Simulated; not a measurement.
# BaCoP3, LDA: a self-consistent calculation at fixed positions

Program: an electronic-structure code (development build), plane waves with its own PAW datasets. The cell is a known structure type with other elements put in, at an estimated volume. It was generated, and needn't be a real material.

## Input

Lengths are in Å, energies in eV and positions fractional. Keys for the starting density, mixing and convergence are left out.

```yaml
crystal:
  lattice:
    - [4.3634138, 0.0, 0.0]
    - [0.0, 4.3634138, 0.0]
    - [0.0, 0.0, 4.3634138]
  atoms:
    - { symbol: Ba, position: [0.5, 0.5, 0.5] }
    - { symbol: Co, position: [0.0, 0.0, 0.0] }
    - { symbol: P, position: [0.0, 0.0, 0.5] }
    - { symbol: P, position: [0.5, 0.0, 0.0] }
    - { symbol: P, position: [0.0, 0.5, 0.0] }
kpoints:
  mp_grid: { grid: [4, 4, 4], shift: [0.5, 0.5, 0.5] }
magnetization:
  spin_polarized: false
scf:
  occupations: { method: gaussian, width: 0.1351 }
  lower_state_search: "off"
hamiltonian:
  pseudopotentials: { kind: paw }
  xc: lda
basis:
  ecutwfc: 420
```

## Result

- Free energy: -13021.0566 eV per cell, -2604.2113 eV per atom (its zero depends on the PAW datasets)
- Energy extrapolated to zero smearing: -13021.0257 eV per cell
- Valence electrons: 42
- k-points at the start of the run: 4
- Spin: not polarised

Electrons near each atom are the smooth valence density's integral over a sphere (radii in Å: Ba 1.40, Co 1.39, P 1.39). The spheres may overlap, only waves up to 11 Å⁻¹ are summed, and the values aren't ionic charges.

| Atom | Electrons |
|---|---|
| Ba 1 | 7.62 |
| Co 2 | 17.82 |
| P 3 | 4.72 |
| P 4 | 4.72 |
| P 5 | 4.72 |

Long-wave Fourier components of the smooth valence density, as its integral over the cell times exp(-iG·r), in electrons:

| h k l | d, Å | Re | Im |
|---|---|---|---|
| 0 0 1 | 4.363 | 11.8 | 0.00 |
| 0 1 0 | 4.363 | 11.8 | 0.00 |
| 1 0 0 | 4.363 | 11.8 | 0.00 |
| 0 1 1 | 3.085 | 14.5 | 0.00 |
| 0 1 -1 | 3.085 | 14.5 | 0.00 |
| 1 0 1 | 3.085 | 14.5 | 0.00 |
| 1 0 -1 | 3.085 | 14.5 | 0.00 |
| 1 1 0 | 3.085 | 14.5 | 0.00 |
| 1 -1 0 | 3.085 | 14.5 | 0.00 |
| 1 1 1 | 2.519 | 5.91 | 0.00 |
| 1 1 -1 | 2.519 | 5.91 | 0.00 |
| 1 -1 1 | 2.519 | 5.91 | 0.00 |
| 1 -1 -1 | 2.519 | 5.91 | 0.00 |
| 0 0 2 | 2.182 | 13.4 | 0.00 |

This state isn't known to be the ground state.
